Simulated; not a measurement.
# Cu8Ba2S6, PBE: a self-consistent calculation at fixed positions

Program: an electronic-structure code (development build), plane waves with its own PAW datasets. The cell is strained, with displaced atoms. It was generated, and needn't be a real material.

## Input

Lengths are in Å, energies in eV and positions fractional. Keys for the starting density, mixing and convergence are left out.

```yaml
crystal:
  lattice:
    - [4.020778, -0.013324, -0.001651]
    - [2.033146, -6.819556, -0.01974]
    - [0.004221, -0.028304, -10.164653]
  atoms:
    - { symbol: Cu, position: [0.078952, 0.807139, 0.464922] }
    - { symbol: Cu, position: [0.898274, 0.202021, 0.960387] }
    - { symbol: Cu, position: [0.870836, 0.229459, 0.531387] }
    - { symbol: Cu, position: [0.141799, 0.769117, 0.025156] }
    - { symbol: Ba, position: [0.243294, 0.519394, 0.742678] }
    - { symbol: Ba, position: [0.763086, 0.493308, 0.243347] }
    - { symbol: S, position: [0.041304, 0.879211, 0.252594] }
    - { symbol: S, position: [0.962188, 0.13951, 0.735548] }
    - { symbol: S, position: [0.6529, 0.699729, 0.562372] }
    - { symbol: S, position: [0.34337, 0.297366, 0.060521] }
    - { symbol: S, position: [0.355594, 0.285098, 0.436581] }
    - { symbol: S, position: [0.656442, 0.705827, 0.942238] }
    - { symbol: Cu, position: [0.49235, 0.006499, 0.641138] }
    - { symbol: Cu, position: [0.501185, 0.985473, 0.131242] }
    - { symbol: Cu, position: [0.479277, 0.99251, 0.383191] }
    - { symbol: Cu, position: [0.515107, 0.008192, 0.872068] }
kpoints:
  mp_grid: { grid: [5, 3, 2], shift: [0.5, 0.5, 0.5] }
magnetization:
  spin_polarized: false
scf:
  occupations: { method: fermi_dirac }
  lower_state_search: "off"
hamiltonian:
  pseudopotentials: { kind: paw }
  xc: pbe
basis:
  ecutwfc: 420
```

## Result

- Free energy: -70322.4140 eV per cell, -4395.1509 eV per atom (its zero depends on the PAW datasets)
- Energy extrapolated to zero smearing: -70322.4131 eV per cell
- Valence electrons: 208
- k-points at the start of the run: 15
- Spin: not polarised

Electrons near each atom are the smooth valence density's integral over a sphere (radii in Å: Cu 1.40, Ba 1.40, S 1.32). The spheres may overlap, only waves up to 11 Å⁻¹ are summed, and the values aren't ionic charges.

| Atom | Electrons |
|---|---|
| Cu 1 | 18.76 |
| Cu 2 | 18.64 |
| Cu 3 | 18.90 |
| Cu 4 | 18.77 |
| Ba 5 | 7.41 |
| Ba 6 | 7.40 |
| S 7 | 5.51 |
| S 8 | 5.55 |
| S 9 | 5.48 |
| S 10 | 5.45 |
| S 11 | 5.64 |
| S 12 | 5.59 |
| Cu 13 | 18.76 |
| Cu 14 | 18.69 |
| Cu 15 | 18.92 |
| Cu 16 | 18.76 |

Long-wave Fourier components of the smooth valence density, as its integral over the cell times exp(-iG·r), in electrons:

| h k l | d, Å | Re | Im |
|---|---|---|---|
| 0 0 1 | 10.165 | -0.57 | 2.75 |
| 0 1 0 | 6.813 | 73.3 | 0.59 |
| 0 1 1 | 5.674 | 13.9 | 3.84 |
| 0 1 -1 | 5.645 | -17.2 | 1.47 |
| 0 0 2 | 5.082 | 50.0 | 1.99 |
| 0 1 2 | 4.085 | 12.3 | 5.17 |
| 0 1 -2 | 4.063 | 11.5 | -3.97 |
| 1 1 0 | 3.863 | -15.0 | -2.28 |
| 1 0 0 | 3.849 | -16.6 | -0.12 |
| 1 1 1 | 3.614 | 2.83 | 0.71 |
| 1 1 -1 | 3.608 | -0.98 | 1.20 |
| 1 0 -1 | 3.601 | 4.42 | -2.60 |
| 1 0 1 | 3.599 | -8.95 | -4.38 |
| 0 2 0 | 3.406 | 4.07 | 1.49 |

This state isn't known to be the ground state.
